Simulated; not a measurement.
# Si4Co4Ca4, r2SCAN: a self-consistent calculation at fixed positions

Program: an electronic-structure code (development build), plane waves with its own PAW datasets. The cell is a known structure type with other elements put in, then strained and with its atoms displaced. It was generated, and needn't be a real material.

## Input

Lengths are in Å, energies in eV and positions fractional. Keys for the starting density, mixing and convergence are left out.

```yaml
crystal:
  lattice:
    - [7.534104, -0.007578, 0.004333]
    - [-0.004621, 4.530624, -0.002316]
    - [0.0049, -0.004295, 8.407778]
  atoms:
    - { symbol: Si, position: [0.258829, 0.267922, 0.395839] }
    - { symbol: Si, position: [0.240276, 0.725133, 0.878134] }
    - { symbol: Si, position: [0.77343, 0.237096, 0.088314] }
    - { symbol: Si, position: [0.741502, 0.739777, 0.627185] }
    - { symbol: Co, position: [0.030863, 0.249697, 0.702982] }
    - { symbol: Co, position: [0.482805, 0.72965, 0.162709] }
    - { symbol: Co, position: [0.525752, 0.265152, 0.829458] }
    - { symbol: Co, position: [0.987846, 0.741114, 0.333879] }
    - { symbol: Ca, position: [0.161168, 0.267659, 0.067172] }
    - { symbol: Ca, position: [0.347323, 0.739736, 0.572699] }
    - { symbol: Ca, position: [0.629437, 0.254634, 0.428716] }
    - { symbol: Ca, position: [0.860821, 0.752, 0.942922] }
kpoints:
  mp_grid: { grid: [3, 4, 2], shift: [0.5, 0.5, 0.5] }
magnetization:
  spin_polarized: false
scf:
  occupations: { method: fermi_dirac }
  lower_state_search: "off"
hamiltonian:
  pseudopotentials: { kind: paw }
  xc: r2scan
basis:
  ecutwfc: 500
```

## Result

- Free energy: -30355.9119 eV per cell, -2529.6593 eV per atom (its zero depends on the PAW datasets)
- Energy extrapolated to zero smearing: -30355.5927 eV per cell
- Valence electrons: 124
- k-points at the start of the run: 12
- Spin: not polarised

Electrons near each atom are the smooth valence density's integral over a sphere (radii in Å: Si 1.40, Co 1.39, Ca 1.40). The spheres may overlap, only waves up to 11 Å⁻¹ are summed, and the values aren't ionic charges.

| Atom | Electrons |
|---|---|
| Si 1 | 3.07 |
| Si 2 | 3.10 |
| Si 3 | 3.07 |
| Si 4 | 2.99 |
| Co 5 | 15.90 |
| Co 6 | 15.89 |
| Co 7 | 15.92 |
| Co 8 | 15.88 |
| Ca 9 | 8.53 |
| Ca 10 | 8.53 |
| Ca 11 | 8.47 |
| Ca 12 | 8.60 |

Long-wave Fourier components of the smooth valence density, as its integral over the cell times exp(-iG·r), in electrons:

| h k l | d, Å | Re | Im |
|---|---|---|---|
| 0 0 1 | 8.408 | 4.11 | 2.41 |
| 1 0 0 | 7.534 | -0.50 | -2.59 |
| 1 0 1 | 5.614 | -8.36 | 2.70 |
| 1 0 -1 | 5.608 | -9.18 | 0.24 |
| 0 1 0 | 4.531 | -6.16 | -0.01 |
| 0 0 2 | 4.204 | -13.2 | 3.26 |
| 0 1 -1 | 3.990 | -35.1 | -3.30 |
| 0 1 1 | 3.987 | 33.0 | -1.22 |
| 1 -1 0 | 3.886 | 2.97 | -0.14 |
| 1 1 0 | 3.879 | 1.88 | 2.92 |
| 2 0 0 | 3.767 | 39.6 | -4.09 |
| 1 0 2 | 3.673 | -18.2 | 5.89 |
| 1 0 -2 | 3.669 | 10.3 | -3.55 |
| 1 -1 1 | 3.530 | 9.99 | 4.82 |

This state isn't known to be the ground state.
